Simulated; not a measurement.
# Ga3Tb, a composed functional: a self-consistent calculation at fixed positions

Program: an electronic-structure code (development build), plane waves with its own PAW datasets. The cell is a slab in vacuum. It was generated, and needn't be a real material.

## Input

Lengths are in Å, energies in eV and positions fractional. Keys for the starting density, mixing and convergence are left out.

```yaml
crystal:
  lattice:
    - [4.248309, 0.0, 0.0]
    - [0.39136, -4.289086, 0.0]
    - [0.0, 0.0, 19.04595014]
  atoms:
    - { symbol: Ga, position: [0.51715, 0.948612, 0.44913406] }
    - { symbol: Ga, position: [0.058277, 0.48308, 0.4462891] }
    - { symbol: Ga, position: [0.507317, 0.473666, 0.54804431] }
    - { symbol: Tb, position: [0.025454, 0.983859, 0.5537109] }
kpoints:
  mp_grid: { grid: [4, 4, 1], shift: [0.5, 0.0, 0.0] }
magnetization:
  spin_polarized: false
scf:
  occupations: { method: methfessel_paxton, width: 0.042 }
  lower_state_search: "off"
hamiltonian:
  pseudopotentials: { kind: paw }
  xc:
    exchange: { pbe: { weight: 1.0, kappa: 1.088, mu: 0.2338 } }
    correlation: { pbe: { weight: 1.0, beta: 0.0774 } }
efield:
  axis: 3
  dipole_correction: true
  amplitude: 0.086
basis:
  ecutwfc: 420
```

## Result

- Free energy: -21327.3516 eV per cell, -5331.8379 eV per atom (its zero depends on the PAW datasets)
- Energy extrapolated to zero smearing: -21327.3513 eV per cell
- Valence electrons: 58
- k-points at the start of the run: 8
- Spin: not polarised

Electrons near each atom are the smooth valence density's integral over a sphere (radii in Å: Ga 1.40, Tb 1.40). The spheres may overlap, only waves up to 11 Å⁻¹ are summed, and the values aren't ionic charges.

| Atom | Electrons |
|---|---|
| Ga 1 | 11.84 |
| Ga 2 | 11.83 |
| Ga 3 | 12.02 |
| Tb 4 | 16.94 |

Long-wave Fourier components of the smooth valence density, as its integral over the cell times exp(-iG·r), in electrons:

| h k l | d, Å | Re | Im |
|---|---|---|---|
| 0 0 1 | 19.046 | -54.3 | 1.68 |
| 0 0 2 | 9.523 | 43.9 | -3.01 |
| 0 0 3 | 6.349 | -29.2 | 3.78 |
| 0 0 4 | 4.761 | 13.0 | -3.96 |
| 0 1 0 | 4.289 | 3.30 | 1.95 |
| 1 0 0 | 4.231 | 2.86 | -4.44 |
| 0 1 1 | 4.184 | -2.31 | -0.03 |
| 0 1 -1 | 4.184 | -3.76 | -3.61 |
| 1 0 1 | 4.130 | -2.79 | 5.54 |
| 1 0 -1 | 4.130 | -2.20 | 2.75 |
| 0 1 2 | 3.911 | 0.91 | -1.73 |
| 0 1 -2 | 3.911 | 3.63 | 4.66 |
| 1 0 2 | 3.866 | 2.04 | -5.86 |
| 1 0 -2 | 3.866 | 0.96 | -0.77 |

This state isn't known to be the ground state.
